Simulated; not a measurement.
# Si4Se8, PBE: a self-consistent calculation at fixed positions

Program: an electronic-structure code (development build), plane waves with its own PAW datasets. The cell is a slab in vacuum. It was generated, and needn't be a real material.

## Input

Lengths are in Å, energies in eV and positions fractional. Keys for the starting density, mixing and convergence are left out.

```yaml
crystal:
  lattice:
    - [6.552632, 0.0, 0.0]
    - [0.86968, 6.50098, 0.0]
    - [0.0, 0.0, 21.43070898]
  atoms:
    - { symbol: Si, position: [0.39224, 0.610351, 0.45128816] }
    - { symbol: Si, position: [0.860106, 0.119939, 0.64740573] }
    - { symbol: Si, position: [0.119795, 0.859077, 0.35166549] }
    - { symbol: Si, position: [0.607716, 0.367077, 0.55133137] }
    - { symbol: Se, position: [0.27194, 0.988634, 0.43447798] }
    - { symbol: Se, position: [0.741508, 0.492436, 0.64441469] }
    - { symbol: Se, position: [0.226045, 0.522995, 0.3588696] }
    - { symbol: Se, position: [0.710486, 0.020038, 0.55258867] }
    - { symbol: Se, position: [0.722994, 0.52225, 0.45775956] }
    - { symbol: Se, position: [0.217162, 0.053208, 0.65639604] }
    - { symbol: Se, position: [0.792754, 0.982569, 0.34360396] }
    - { symbol: Se, position: [0.263375, 0.480925, 0.53830599] }
kpoints:
  mp_grid: { grid: [3, 3, 1], shift: [0.5, 0.5, 0.0] }
magnetization:
  spin_polarized: false
scf:
  occupations: { method: fermi_dirac }
hamiltonian:
  pseudopotentials: { kind: paw }
  xc: pbe
basis:
  ecutwfc: 420
```

## Result

- Free energy: -46297.0570 eV per cell, -3858.0881 eV per atom (its zero depends on the PAW datasets)
- Energy extrapolated to zero smearing: -46297.0017 eV per cell
- Valence electrons: 144
- k-points at the start of the run: 5
- Spin: not polarised

Electrons near each atom are the smooth valence density's integral over a sphere (radii in Å: Si 1.40, Se 1.40). The spheres may overlap, only waves up to 11 Å⁻¹ are summed, and the values aren't ionic charges.

| Atom | Electrons |
|---|---|
| Si 1 | 3.65 |
| Si 2 | 3.13 |
| Si 3 | 3.58 |
| Si 4 | 3.53 |
| Se 5 | 15.00 |
| Se 6 | 14.93 |
| Se 7 | 15.10 |
| Se 8 | 15.01 |
| Se 9 | 15.11 |
| Se 10 | 14.81 |
| Se 11 | 14.93 |
| Se 12 | 15.11 |

Long-wave Fourier components of the smooth valence density, as its integral over the cell times exp(-iG·r), in electrons:

| h k l | d, Å | Re | Im |
|---|---|---|---|
| 0 0 1 | 21.431 | -110 | -1.34 |
| 0 0 2 | 10.715 | 34.6 | 2.58 |
| 0 0 3 | 7.144 | 23.5 | -3.10 |
| 0 1 0 | 6.501 | -0.79 | -2.33 |
| 1 0 0 | 6.495 | -1.47 | -0.35 |
| 0 1 1 | 6.221 | 18.7 | 0.02 |
| 0 1 -1 | 6.221 | -9.01 | 2.93 |
| 1 0 1 | 6.216 | -0.31 | -2.99 |
| 1 0 -1 | 6.216 | 12.0 | 3.54 |
| 0 1 2 | 5.558 | -29.9 | 1.70 |
| 0 1 -2 | 5.558 | 5.61 | -1.32 |
| 1 0 2 | 5.554 | -1.85 | 4.11 |
| 1 0 -2 | 5.554 | -26.5 | -3.71 |
| 0 0 4 | 5.358 | -30.5 | 2.07 |

This state isn't known to be the ground state.
